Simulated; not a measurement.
# Ni2YSi2, a composed functional: a self-consistent calculation at fixed positions

Program: an electronic-structure code (development build), plane waves with its own PAW datasets. The cell is a known structure type with other elements put in, at an estimated volume. It was generated, and needn't be a real material.

## Input

Lengths are in Å, energies in eV and positions fractional. Keys for the starting density, mixing and convergence are left out.

```yaml
crystal:
  lattice:
    - [0.0, 3.951006, 0.0]
    - [3.951006, 0.0, 0.0]
    - [1.975503, 1.975503, -4.861417]
  atoms:
    - { symbol: Ni, position: [0.75, 0.25, 0.5], spin: 2.0 }
    - { symbol: Ni, position: [0.25, 0.75, 0.5], spin: -2.0 }
    - { symbol: "Y", position: [0.0, 0.0, 0.0] }
    - { symbol: Si, position: [0.375, 0.375, 0.25] }
    - { symbol: Si, position: [0.625, 0.625, 0.75] }
kpoints:
  mp_grid: { grid: [5, 5, 4], shift: [0, 0, 0] }
magnetization:
  spin_polarized: true
scf:
  occupations: { method: fermi_dirac }
hamiltonian:
  pseudopotentials: { kind: paw }
  xc:
    exchange: pbe
    correlation: pbe
    exx: { coeff: 0.379, omega: 0.222 }
basis:
  ecutwfc: 420
```

## Result

- Free energy: -16803.8754 eV per cell, -3360.7751 eV per atom (its zero depends on the PAW datasets)
- Energy extrapolated to zero smearing: -16803.8627 eV per cell
- Valence electrons: 55
- k-points at the start of the run: 33
- Spin: collinear
- Total spin moment of the cell: about 1.5 μB

Electrons near each atom are the smooth valence density's integral over a sphere (radii in Å: Ni 1.38, Y 1.40, Si 1.40). The spheres may overlap, only waves up to 11 Å⁻¹ are summed, and the values aren't ionic charges. The spin moments are the program's own, from other spheres that don't overlap.

| Atom | Electrons | Spin moment, μB |
|---|---|---|
| Ni 1 | 17.98 | 0.80 |
| Ni 2 | 17.98 | 0.80 |
| Y 3 | 8.86 | 0.04 |
| Si 4 | 3.72 | -0.01 |
| Si 5 | 3.72 | -0.01 |

Long-wave Fourier components of the smooth valence density, as its integral over the cell times exp(-iG·r), in electrons:

| h k l | d, Å | Re | Im |
|---|---|---|---|
| 0 0 1 | 4.861 | -24.2 | 0.00 |
| 0 1 0 | 3.660 | 3.97 | 0.00 |
| 0 1 1 | 3.660 | 3.97 | 0.00 |
| 1 0 0 | 3.660 | 3.97 | 0.00 |
| 1 0 1 | 3.660 | 3.97 | 0.00 |
| 1 1 1 | 2.794 | -20.0 | 0.00 |
| 1 -1 0 | 2.794 | -20.0 | 0.00 |
| 0 1 2 | 2.506 | 4.85 | 0.00 |
| 0 1 -1 | 2.506 | 4.84 | 0.00 |
| 1 0 2 | 2.506 | 4.85 | 0.00 |
| 1 0 -1 | 2.506 | 4.84 | 0.00 |
| 0 0 2 | 2.431 | 27.0 | 0.00 |
| 1 1 0 | 2.422 | 28.1 | 0.00 |
| 1 1 2 | 2.422 | 28.1 | 0.00 |

This state isn't known to be the ground state.
